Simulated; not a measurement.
# Na4Br6Ge2, PBE with spin-orbit coupling: a self-consistent calculation at fixed positions

Program: an electronic-structure code (development build), plane waves with its own PAW datasets. The cell is a known structure type with other elements put in, at an estimated volume. It was generated, and needn't be a real material.

## Input

Lengths are in Å, energies in eV and positions fractional. Keys for the starting density, mixing and convergence are left out.

```yaml
crystal:
  lattice:
    - [0.0, 7.568353, 0.0]
    - [6.593733, -3.784177, 0.0]
    - [0.0, 0.0, -5.980264]
  atoms:
    - { symbol: Na, position: [0.50742, 0.3352, 0.0] }
    - { symbol: Na, position: [0.49258, 0.6648, 0.5] }
    - { symbol: Na, position: [0.17222, 0.6648, 0.0] }
    - { symbol: Na, position: [0.82778, 0.3352, 0.5] }
    - { symbol: Br, position: [0.10277, 0.0, 0.10387] }
    - { symbol: Br, position: [0.89723, 0.0, 0.60387] }
    - { symbol: Br, position: [0.4304, 0.27192, 0.52397] }
    - { symbol: Br, position: [0.5696, 0.72808, 0.02397] }
    - { symbol: Br, position: [0.15848, 0.72808, 0.52397] }
    - { symbol: Br, position: [0.84152, 0.27192, 0.02397] }
    - { symbol: Ge, position: [0.16296, 0.0, 0.46359] }
    - { symbol: Ge, position: [0.83704, 0.0, 0.96359] }
kpoints:
  mp_grid: { grid: [3, 3, 3], shift: [0.0, 0.0, 0.0] }
magnetization:
  noncollinear: true
  spin_orbit: true
scf:
  occupations: { method: fermi_dirac, width: 0.019 }
hamiltonian:
  pseudopotentials: { kind: paw_fr }
  xc: pbe
basis:
  ecutwfc: 420
```

## Result

- Free energy: -31230.5895 eV per cell, -2602.5491 eV per atom (its zero depends on the PAW datasets)
- Energy extrapolated to zero smearing: -31230.5858 eV per cell
- Valence electrons: 106
- k-points at the start of the run: 8
- Spin: spinor wavefunctions, with every site's spin moment under 0.01 μB

Electrons near each atom are the smooth valence density's integral over a sphere (radii in Å: Na 1.40, Br 1.40, Ge 1.40). The spheres may overlap, only waves up to 11 Å⁻¹ are summed, and the values aren't ionic charges.

| Atom | Electrons |
|---|---|
| Na 1 | 8.31 |
| Na 2 | 8.31 |
| Na 3 | 8.31 |
| Na 4 | 8.31 |
| Br 5 | 6.55 |
| Br 6 | 6.55 |
| Br 7 | 6.43 |
| Br 8 | 6.43 |
| Br 9 | 6.43 |
| Br 10 | 6.43 |
| Ge 11 | 14.25 |
| Ge 12 | 14.25 |

Long-wave Fourier components of the smooth valence density, as its integral over the cell times exp(-iG·r), in electrons:

| h k l | d, Å | Re | Im |
|---|---|---|---|
| 0 1 0 | 6.594 | 17.0 | 0.00 |
| 1 -1 0 | 6.564 | 9.56 | 0.00 |
| 1 0 0 | 6.564 | 9.56 | 0.00 |
| 1 -1 1 | 4.421 | -6.07 | 13.6 |
| 1 -1 -1 | 4.421 | 6.07 | 13.6 |
| 1 0 1 | 4.421 | -6.07 | 13.6 |
| 1 0 -1 | 4.421 | 6.07 | 13.6 |
| 1 1 0 | 3.801 | 36.8 | 0.00 |
| 1 -2 0 | 3.801 | 36.8 | 0.00 |
| 2 -1 0 | 3.784 | -33.6 | 0.00 |
| 0 2 0 | 3.297 | 1.21 | 0.00 |
| 2 -2 0 | 3.282 | 0.03 | 0.00 |
| 2 0 0 | 3.282 | 0.03 | 0.00 |
| 1 1 1 | 3.208 | -7.80 | 26.4 |

This state isn't known to be the ground state.
